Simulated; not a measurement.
# F6KRb2Br, a composed functional: a self-consistent calculation at fixed positions

Program: an electronic-structure code (development build), plane waves with its own PAW datasets. The cell is a known structure type with other elements put in, at an estimated volume. It was generated, and needn't be a real material.

## Input

Lengths are in Å, energies in eV and positions fractional. Keys for the starting density, mixing and convergence are left out.

```yaml
crystal:
  lattice:
    - [0.0, 4.73183, 4.73183]
    - [4.73183, 0.0, 4.73183]
    - [4.73183, 4.73183, 0.0]
  atoms:
    - { symbol: F, position: [0.765, 0.235, 0.235] }
    - { symbol: F, position: [0.235, 0.765, 0.235] }
    - { symbol: F, position: [0.235, 0.765, 0.765] }
    - { symbol: F, position: [0.765, 0.235, 0.765] }
    - { symbol: F, position: [0.235, 0.235, 0.765] }
    - { symbol: F, position: [0.765, 0.765, 0.235] }
    - { symbol: K, position: [0.5, 0.5, 0.5] }
    - { symbol: Rb, position: [0.25, 0.25, 0.25] }
    - { symbol: Rb, position: [0.75, 0.75, 0.75] }
    - { symbol: Br, position: [0.0, 0.0, 0.0] }
kpoints:
  mp_grid: { grid: [2, 2, 2], shift: [0, 0, 0] }
magnetization:
  spin_polarized: false
scf:
  occupations: { method: fermi_dirac }
hamiltonian:
  pseudopotentials: { kind: paw }
  xc: { preset: r2scan0, exx: 0.06 }
basis:
  ecutwfc: 500
```

## Result

The hybrid ran on the mesh above. Its free energy and density were then corrected to a 4×4×4 mesh, by adding the change that an r2SCAN run showed between the two meshes.

- Free energy: -15749.5008 eV per cell, -1574.9501 eV per atom (its zero depends on the PAW datasets)
- Valence electrons: 76
- k-points at the start of the run: 3
- Spin: not polarised

Electrons near each atom are the smooth valence density's integral over a sphere (radii in Å: F 0.96, K 1.40, Rb 1.40, Br 1.40). The spheres may overlap, only waves up to 11 Å⁻¹ are summed, and the values aren't ionic charges.

| Atom | Electrons |
|---|---|
| F 1 | 6.63 |
| F 2 | 6.63 |
| F 3 | 6.63 |
| F 4 | 6.63 |
| F 5 | 6.63 |
| F 6 | 6.63 |
| K 7 | 7.92 |
| Rb 8 | 7.42 |
| Rb 9 | 7.42 |
| Br 10 | 5.65 |

Long-wave Fourier components of the smooth valence density, as its integral over the cell times exp(-iG·r), in electrons:

| h k l | d, Å | Re | Im |
|---|---|---|---|
| 0 0 1 | 5.464 | 1.49 | 0.00 |
| 0 1 0 | 5.464 | 1.49 | 0.00 |
| 1 0 0 | 5.464 | 1.49 | 0.00 |
| 1 1 1 | 5.464 | 1.49 | 0.00 |
| 0 1 1 | 4.732 | 12.0 | 0.00 |
| 1 0 1 | 4.732 | 12.0 | 0.00 |
| 1 1 0 | 4.732 | 12.0 | 0.00 |
| 0 1 -1 | 3.346 | 6.83 | 0.00 |
| 1 0 -1 | 3.346 | 6.83 | 0.00 |
| 1 1 2 | 3.346 | 6.83 | 0.00 |
| 1 2 1 | 3.346 | 6.83 | 0.00 |
| 1 -1 0 | 3.346 | 6.83 | 0.00 |
| 2 1 1 | 3.346 | 6.83 | 0.00 |
| 0 1 2 | 2.853 | -3.50 | 0.00 |

This state isn't known to be the ground state.
